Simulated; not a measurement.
# K2Au2S2, PBE: a self-consistent calculation at fixed positions

Program: an electronic-structure code (development build), plane waves with its own PAW datasets. The cell is strained, with displaced atoms. It was generated, and needn't be a real material. It carries a charge of -1 e.

## Input

Lengths are in Å, energies in eV and positions fractional. Keys for the starting density, mixing and convergence are left out.

```yaml
crystal:
  lattice:
    - [3.171035, 3.823487, 0.042892]
    - [3.306341, -3.932145, 0.078698]
    - [-0.125757, 0.029739, -6.449667]
  atoms:
    - { symbol: K, position: [0.363121, 0.612522, 0.758776] }
    - { symbol: K, position: [0.629125, 0.387434, 0.241397] }
    - { symbol: Au, position: [0.99273, 0.983056, 0.004725] }
    - { symbol: Au, position: [0.997962, 0.00218, 0.506056] }
    - { symbol: S, position: [0.786756, 0.207944, 0.7487] }
    - { symbol: S, position: [0.201098, 0.790375, 0.237869] }
kpoints:
  mp_grid: { grid: [4, 4, 3], shift: [0.0, 0.5, 0.5] }
magnetization:
  spin_polarized: false
scf:
  occupations: { method: fermi_dirac }
  lower_state_search: "off"
hamiltonian:
  pseudopotentials: { kind: paw }
  xc: pbe
total_charge: -1
basis:
  ecutwfc: 420
```

## Result

- Free energy: -31173.4238 eV per cell, -5195.5706 eV per atom (its zero depends on the PAW datasets)
- Energy extrapolated to zero smearing: -31173.3584 eV per cell
- Valence electrons: 69
- k-points at the start of the run: 24
- Spin: not polarised

Electrons near each atom are the smooth valence density's integral over a sphere (radii in Å: K 1.40, Au 1.40, S 1.32). The spheres may overlap, only waves up to 11 Å⁻¹ are summed, and the values aren't ionic charges.

| Atom | Electrons |
|---|---|
| K 1 | 7.89 |
| K 2 | 7.88 |
| Au 3 | 18.13 |
| Au 4 | 18.06 |
| S 5 | 5.56 |
| S 6 | 5.64 |

Long-wave Fourier components of the smooth valence density, as the integral over the cell of the density times exp(-iG·r), in electrons:

| h k l | d, Å | Re | Im |
|---|---|---|---|
| 0 0 1 | 6.446 | 1.18 | 0.17 |
| 0 1 0 | 5.053 | 23.4 | 1.49 |
| 1 0 0 | 4.887 | 24.5 | 0.79 |
| 0 1 -1 | 4.046 | 0.06 | 1.90 |
| 1 0 -1 | 3.939 | -2.27 | 0.08 |
| 0 1 1 | 3.911 | -1.20 | 2.17 |
| 1 -1 0 | 3.876 | 21.9 | -0.69 |
| 1 0 1 | 3.851 | 1.54 | 0.22 |
| 1 -1 1 | 3.334 | -14.1 | -1.51 |
| 1 -1 -1 | 3.310 | 13.6 | -0.96 |
| 1 1 0 | 3.236 | 41.0 | 2.38 |
| 0 0 2 | 3.223 | 8.10 | -2.19 |
| 1 1 -1 | 2.937 | 1.73 | 1.69 |
| 1 1 1 | 2.849 | -0.56 | 1.78 |

This state isn't known to be the ground state.
